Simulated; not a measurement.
# CrF6Cs2, r2SCAN: a self-consistent calculation at fixed positions

Program: an electronic-structure code (development build), plane waves with its own PAW datasets. The cell is a crystal's, with a point defect. It was generated, and needn't be a real material.

## Input

Lengths are in Å, energies in eV and positions fractional. Keys for the starting density, mixing and convergence are left out.

```yaml
crystal:
  lattice:
    - [0.076355, 4.318942, 4.484741]
    - [4.535116, -0.049172, 4.610268]
    - [4.437441, 4.346794, 0.048503]
  atoms:
    - { symbol: Cr, position: [0.994414, 0.003364, 0.999532] }
    - { symbol: F, position: [0.782305, 0.223951, 0.204853] }
    - { symbol: F, position: [0.227942, 0.782962, 0.209176] }
    - { symbol: F, position: [0.21901, 0.78164, 0.782744] }
    - { symbol: F, position: [0.793805, 0.211742, 0.777143] }
    - { symbol: F, position: [0.209542, 0.217544, 0.791404] }
    - { symbol: F, position: [0.793114, 0.777523, 0.2162] }
    - { symbol: Cs, position: [0.24921, 0.26437, 0.251081] }
    - { symbol: Cs, position: [0.742818, 0.752792, 0.746525] }
kpoints:
  mp_grid: { grid: [4, 4, 4], shift: [0.0, 0.5, 0.5] }
magnetization:
  spin_polarized: false
scf:
  occupations: { method: fermi_dirac }
  lower_state_search: "off"
hamiltonian:
  pseudopotentials: { kind: paw }
  xc: r2scan
basis:
  ecutwfc: 500
```

## Result

- Free energy: -19621.0047 eV per cell, -2180.1116 eV per atom (its zero depends on the PAW datasets)
- Energy extrapolated to zero smearing: -19620.8163 eV per cell
- Valence electrons: 74
- k-points at the start of the run: 32
- Spin: not polarised

Electrons near each atom are the smooth valence density's integral over a sphere (radii in Å: Cr 1.40, F 0.96, Cs 1.40). The spheres may overlap, only waves up to 11 Å⁻¹ are summed, and the values aren't ionic charges.

| Atom | Electrons |
|---|---|
| Cr 1 | 14.18 |
| F 2 | 6.70 |
| F 3 | 6.69 |
| F 4 | 6.69 |
| F 5 | 6.70 |
| F 6 | 6.69 |
| F 7 | 6.69 |
| Cs 8 | 6.69 |
| Cs 9 | 6.69 |

Long-wave Fourier components of the smooth valence density, as its integral over the cell times exp(-iG·r), in electrons:

| h k l | d, Å | Re | Im |
|---|---|---|---|
| 0 1 0 | 5.231 | 18.9 | -0.13 |
| 1 1 1 | 5.154 | 20.7 | 0.14 |
| 0 0 1 | 5.084 | 20.3 | 0.20 |
| 1 0 0 | 5.042 | 19.8 | 0.12 |
| 1 1 0 | 4.520 | 14.4 | -0.56 |
| 0 1 1 | 4.446 | 14.3 | 0.69 |
| 1 0 1 | 4.357 | 14.4 | 0.41 |
| 1 2 1 | 3.233 | 6.75 | -0.45 |
| 0 1 -1 | 3.164 | 6.75 | -1.41 |
| 1 -1 0 | 3.119 | 6.36 | 1.48 |
| 2 1 1 | 3.110 | 6.67 | 1.69 |
| 1 0 -1 | 3.110 | 6.88 | -0.56 |
| 1 1 2 | 3.105 | 6.66 | -1.27 |
| 1 2 0 | 2.756 | 6.97 | -0.38 |

This state isn't known to be the ground state.
